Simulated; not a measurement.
# Na2O10Ge2Nb2, r2SCAN: a self-consistent calculation at fixed positions

Program: an electronic-structure code (development build), plane waves with its own PAW datasets. The cell is a known structure type with other elements put in, at an estimated volume. It was generated, and needn't be a real material.

## Input

Lengths are in Å, energies in eV and positions fractional. Keys for the starting density, mixing and convergence are left out.

```yaml
crystal:
  lattice:
    - [3.454567, 4.501085, 0.0]
    - [3.454567, -4.501085, 0.0]
    - [3.137583, 0.0, -6.799697]
  atoms:
    - { symbol: Na, position: [0.321, 0.679, 0.25] }
    - { symbol: Na, position: [0.679, 0.321, 0.75] }
    - { symbol: O, position: [0.062, 0.938, 0.25] }
    - { symbol: O, position: [0.938, 0.062, 0.75] }
    - { symbol: Ge, position: [0.3183, 0.6817, 0.75] }
    - { symbol: Ge, position: [0.6817, 0.3183, 0.25] }
    - { symbol: O, position: [0.641, 0.741, 0.594] }
    - { symbol: O, position: [0.259, 0.359, 0.906] }
    - { symbol: O, position: [0.359, 0.259, 0.406] }
    - { symbol: O, position: [0.741, 0.641, 0.094] }
    - { symbol: Nb, position: [0.0, 0.0, 0.0] }
    - { symbol: Nb, position: [0.0, 0.0, 0.5] }
    - { symbol: O, position: [0.294, 0.894, 0.89] }
    - { symbol: O, position: [0.106, 0.706, 0.61] }
    - { symbol: O, position: [0.706, 0.106, 0.11] }
    - { symbol: O, position: [0.894, 0.294, 0.39] }
kpoints:
  mp_grid: { grid: [4, 4, 3], shift: [0.5, 0.5, 0.0] }
magnetization:
  spin_polarized: false
scf:
  occupations: { method: gaussian, width: 0.0127 }
  lower_state_search: "off"
hamiltonian:
  pseudopotentials: { kind: paw }
  xc: r2scan
basis:
  ecutwfc: 500
```

## Result

- Free energy: -26408.0625 eV per cell, -1650.5039 eV per atom (its zero depends on the PAW datasets)
- Energy extrapolated to zero smearing: -26408.0625 eV per cell
- Valence electrons: 132
- k-points at the start of the run: 16
- Spin: not polarised

Electrons near each atom are the smooth valence density's integral over a sphere (radii in Å: Na 1.40, O 0.95, Ge 1.40, Nb 1.40). The spheres may overlap, only waves up to 11 Å⁻¹ are summed, and the values aren't ionic charges.

| Atom | Electrons |
|---|---|
| Na 1 | 8.31 |
| Na 2 | 8.31 |
| O 3 | 5.82 |
| O 4 | 5.82 |
| Ge 5 | 14.46 |
| Ge 6 | 14.46 |
| O 7 | 5.78 |
| O 8 | 5.78 |
| O 9 | 5.78 |
| O 10 | 5.78 |
| Nb 11 | 11.97 |
| Nb 12 | 11.97 |
| O 13 | 5.80 |
| O 14 | 5.80 |
| O 15 | 5.80 |
| O 16 | 5.80 |

Long-wave Fourier components of the smooth valence density, as its integral over the cell times exp(-iG·r), in electrons:

| h k l | d, Å | Re | Im |
|---|---|---|---|
| 0 1 0 | 5.147 | 11.3 | 0.00 |
| 1 0 0 | 5.147 | 11.3 | 0.00 |
| 0 1 1 | 5.017 | -11.6 | 0.00 |
| 1 0 1 | 5.017 | 11.6 | 0.00 |
| 1 -1 0 | 4.501 | 1.72 | 0.00 |
| 1 -1 -1 | 3.753 | 10.8 | 0.00 |
| 1 -1 1 | 3.753 | -10.8 | 0.00 |
| 1 0 -1 | 3.557 | -16.7 | 0.00 |
| 0 1 -1 | 3.557 | 16.7 | 0.00 |
| 0 1 2 | 3.430 | 37.9 | 0.00 |
| 1 0 2 | 3.430 | 37.9 | 0.00 |
| 0 0 2 | 3.400 | -18.1 | 0.00 |
| 1 1 0 | 3.137 | 49.2 | 0.00 |
| 1 1 2 | 3.021 | -26.9 | 0.00 |

This state isn't known to be the ground state.
